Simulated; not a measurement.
# Cd2N4Br4, PBE: a self-consistent calculation at fixed positions

Program: an electronic-structure code (development build), plane waves with its own PAW datasets. The cell is a crystal's, with a point defect. It was generated, and needn't be a real material.

## Input

Lengths are in Å, energies in eV and positions fractional. Keys for the starting density, mixing and convergence are left out.

```yaml
crystal:
  lattice:
    - [4.335105, 4.34904, -0.005349]
    - [4.337372, -4.34614, -4.197]
    - [-4.331846, 4.350949, -4.196258]
  atoms:
    - { symbol: Cd, position: [0.026129, 0.990043, 0.99169] }
    - { symbol: Cd, position: [0.973812, 0.511013, 0.512269] }
    - { symbol: "N", position: [0.250144, 0.887511, 0.113869] }
    - { symbol: "N", position: [0.247764, 0.35706, 0.5992] }
    - { symbol: Br, position: [0.726472, 0.630093, 0.379366] }
    - { symbol: "N", position: [0.757225, 0.153324, 0.869565] }
    - { symbol: Br, position: [0.242051, 0.374298, 0.155945] }
    - { symbol: Br, position: [0.22415, 0.873972, 0.634846] }
    - { symbol: Br, position: [0.774716, 0.129055, 0.342009] }
    - { symbol: "N", position: [0.781813, 0.63822, 0.871115] }
kpoints:
  mp_grid: { grid: [3, 3, 3], shift: [0.5, 0.5, 0.0] }
magnetization:
  spin_polarized: false
scf:
  occupations: { method: fermi_dirac }
  lower_state_search: "off"
hamiltonian:
  pseudopotentials: { kind: paw }
  xc: pbe
basis:
  ecutwfc: 420
```

## Result

- Free energy: -29153.3664 eV per cell, -2915.3366 eV per atom (its zero depends on the PAW datasets)
- Energy extrapolated to zero smearing: -29152.8837 eV per cell
- Valence electrons: 88
- k-points at the start of the run: 14
- Spin: not polarised

Electrons near each atom are the smooth valence density's integral over a sphere (radii in Å: Cd 1.40, N 1.02, Br 1.40). The spheres may overlap, only waves up to 11 Å⁻¹ are summed, and the values aren't ionic charges.

| Atom | Electrons |
|---|---|
| Cd 1 | 18.80 |
| Cd 2 | 18.90 |
| N 3 | 4.27 |
| N 4 | 4.12 |
| Br 5 | 6.22 |
| N 6 | 4.08 |
| Br 7 | 5.84 |
| Br 8 | 5.89 |
| Br 9 | 5.86 |
| N 10 | 4.06 |

Long-wave Fourier components of the smooth valence density, as its integral over the cell times exp(-iG·r), in electrons:

| h k l | d, Å | Re | Im |
|---|---|---|---|
| 0 1 0 | 6.930 | 0.31 | 1.55 |
| 0 0 1 | 6.929 | -2.07 | -0.79 |
| 1 0 0 | 6.141 | 37.4 | -0.12 |
| 0 1 -1 | 6.140 | 38.7 | -1.95 |
| 1 0 1 | 4.603 | 0.82 | -2.08 |
| 1 -1 0 | 4.597 | 1.20 | -8.12 |
| 1 1 0 | 4.595 | 0.58 | -4.27 |
| 1 0 -1 | 4.588 | -0.12 | -8.13 |
| 1 -1 1 | 4.349 | 32.7 | -2.68 |
| 1 1 -1 | 4.335 | 31.4 | -0.10 |
| 0 1 1 | 4.197 | 30.6 | 0.23 |
| 0 2 -1 | 3.679 | 0.14 | 3.46 |
| 0 1 -2 | 3.679 | -0.72 | 0.95 |
| 1 1 1 | 3.468 | 29.8 | -0.35 |

This state isn't known to be the ground state.
